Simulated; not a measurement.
# Fe2Cl2O2, PBE: a self-consistent calculation at fixed positions

Program: an electronic-structure code (development build), plane waves with its own PAW datasets. The cell is strained, with displaced atoms. It was generated, and needn't be a real material.

## Input

Lengths are in Å, energies in eV and positions fractional. Keys for the starting density, mixing and convergence are left out.

```yaml
crystal:
  lattice:
    - [3.757811, 0.015579, 0.011985]
    - [0.03178, 7.895892, -0.017049]
    - [0.010547, -0.007354, 3.380686]
  atoms:
    - { symbol: Fe, position: [0.996957, 0.093773, 0.520615] }
    - { symbol: Fe, position: [0.493597, 0.902623, 0.987901] }
    - { symbol: Cl, position: [0.008164, 0.308442, 0.015721] }
    - { symbol: Cl, position: [0.513541, 0.688546, 0.495783] }
    - { symbol: O, position: [0.006173, 0.920669, 0.011794] }
    - { symbol: O, position: [0.474445, 0.079131, 0.507874] }
kpoints:
  mp_grid: { grid: [5, 3, 5], shift: [0.5, 0.5, 0.5] }
magnetization:
  spin_polarized: false
scf:
  occupations: { method: fermi_dirac }
  lower_state_search: "off"
hamiltonian:
  pseudopotentials: { kind: paw }
  xc: pbe
basis:
  ecutwfc: 420
```

## Result

- Free energy: -12254.0115 eV per cell, -2042.3352 eV per atom (its zero depends on the PAW datasets)
- Energy extrapolated to zero smearing: -12253.8758 eV per cell
- Valence electrons: 58
- k-points at the start of the run: 38
- Spin: not polarised

Electrons near each atom are the smooth valence density's integral over a sphere (radii in Å: Fe 1.40, Cl 1.28, O 0.95). The spheres may overlap, only waves up to 11 Å⁻¹ are summed, and the values aren't ionic charges.

| Atom | Electrons |
|---|---|
| Fe 1 | 16.09 |
| Fe 2 | 16.03 |
| Cl 3 | 6.14 |
| Cl 4 | 6.14 |
| O 5 | 5.63 |
| O 6 | 5.64 |

Long-wave Fourier components of the smooth valence density, as its integral over the cell times exp(-iG·r), in electrons:

| h k l | d, Å | Re | Im |
|---|---|---|---|
| 0 1 0 | 7.896 | 30.2 | 0.24 |
| 0 2 0 | 3.948 | 7.78 | 0.09 |
| 1 0 0 | 3.758 | 0.08 | -1.11 |
| 1 1 0 | 3.404 | -0.10 | -17.7 |
| 1 -1 0 | 3.382 | 0.65 | 15.4 |
| 0 0 1 | 3.381 | 0.05 | 1.86 |
| 0 1 -1 | 3.113 | -0.37 | 8.38 |
| 0 1 1 | 3.103 | 0.31 | 12.4 |
| 1 2 0 | 2.733 | 0.83 | -9.78 |
| 1 -2 0 | 2.711 | -0.03 | 8.60 |
| 0 3 0 | 2.632 | 0.87 | -0.01 |
| 0 2 -1 | 2.573 | -1.51 | 28.3 |
| 0 2 1 | 2.562 | 0.54 | 30.2 |
| 1 0 1 | 2.521 | -7.43 | -0.60 |

This state isn't known to be the ground state.
